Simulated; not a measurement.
# C2Se, a composed functional: a self-consistent calculation at fixed positions

Program: an electronic-structure code (development build), plane waves with its own PAW datasets. The cell is a known structure type with other elements put in, at an estimated volume. It was generated, and needn't be a real material.

## Input

Lengths are in Å, energies in eV and positions fractional. Keys for the starting density, mixing and convergence are left out.

```yaml
crystal:
  lattice:
    - [0.0, 3.625684, 0.0]
    - [3.625684, 0.0, 0.0]
    - [1.812842, 1.812842, -3.058863]
  atoms:
    - { symbol: C, position: [0.396, 0.396, 0.208] }
    - { symbol: C, position: [0.604, 0.604, 0.792] }
    - { symbol: Se, position: [0.0, 0.0, 0.0] }
kpoints:
  mp_grid: { grid: [6, 6, 6], shift: [0.0, 0.0, 0.0] }
magnetization:
  spin_polarized: false
scf:
  occupations: { method: fermi_dirac, width: 0.0112 }
  lower_state_search: "off"
hamiltonian:
  pseudopotentials: { kind: paw }
  xc: { exchange: r2scan, correlation: pbesol }
basis:
  ecutwfc: 500
```

## Result

- Free energy: -5981.5512 eV per cell, -1993.8504 eV per atom (its zero depends on the PAW datasets)
- Energy extrapolated to zero smearing: -5981.5504 eV per cell
- Valence electrons: 24
- k-points at the start of the run: 30
- Spin: not polarised

Electrons near each atom are the smooth valence density's integral over a sphere (radii in Å: C 1.06, Se 1.40). The spheres may overlap, only waves up to 11 Å⁻¹ are summed, and the values aren't ionic charges.

| Atom | Electrons |
|---|---|
| C 1 | 4.05 |
| C 2 | 4.05 |
| Se 3 | 14.73 |

Long-wave Fourier components of the smooth valence density, as its integral over the cell times exp(-iG·r), in electrons:

| h k l | d, Å | Re | Im |
|---|---|---|---|
| 0 1 0 | 3.119 | 7.28 | 0.00 |
| 0 1 1 | 3.119 | 7.28 | 0.00 |
| 1 0 0 | 3.119 | 7.28 | 0.00 |
| 1 0 1 | 3.119 | 7.28 | 0.00 |
| 0 0 1 | 3.059 | 12.2 | 0.00 |
| 1 1 1 | 2.564 | 13.4 | 0.00 |
| 1 -1 0 | 2.564 | 13.4 | 0.00 |
| 1 1 0 | 1.965 | 8.25 | 0.00 |
| 1 1 2 | 1.965 | 8.25 | 0.00 |
| 1 -1 1 | 1.965 | 8.25 | 0.00 |
| 1 -1 -1 | 1.965 | 8.25 | 0.00 |
| 0 2 1 | 1.813 | 8.92 | 0.00 |
| 2 0 1 | 1.813 | 8.92 | 0.00 |
| 0 1 2 | 1.777 | 7.39 | 0.00 |

This state isn't known to be the ground state.
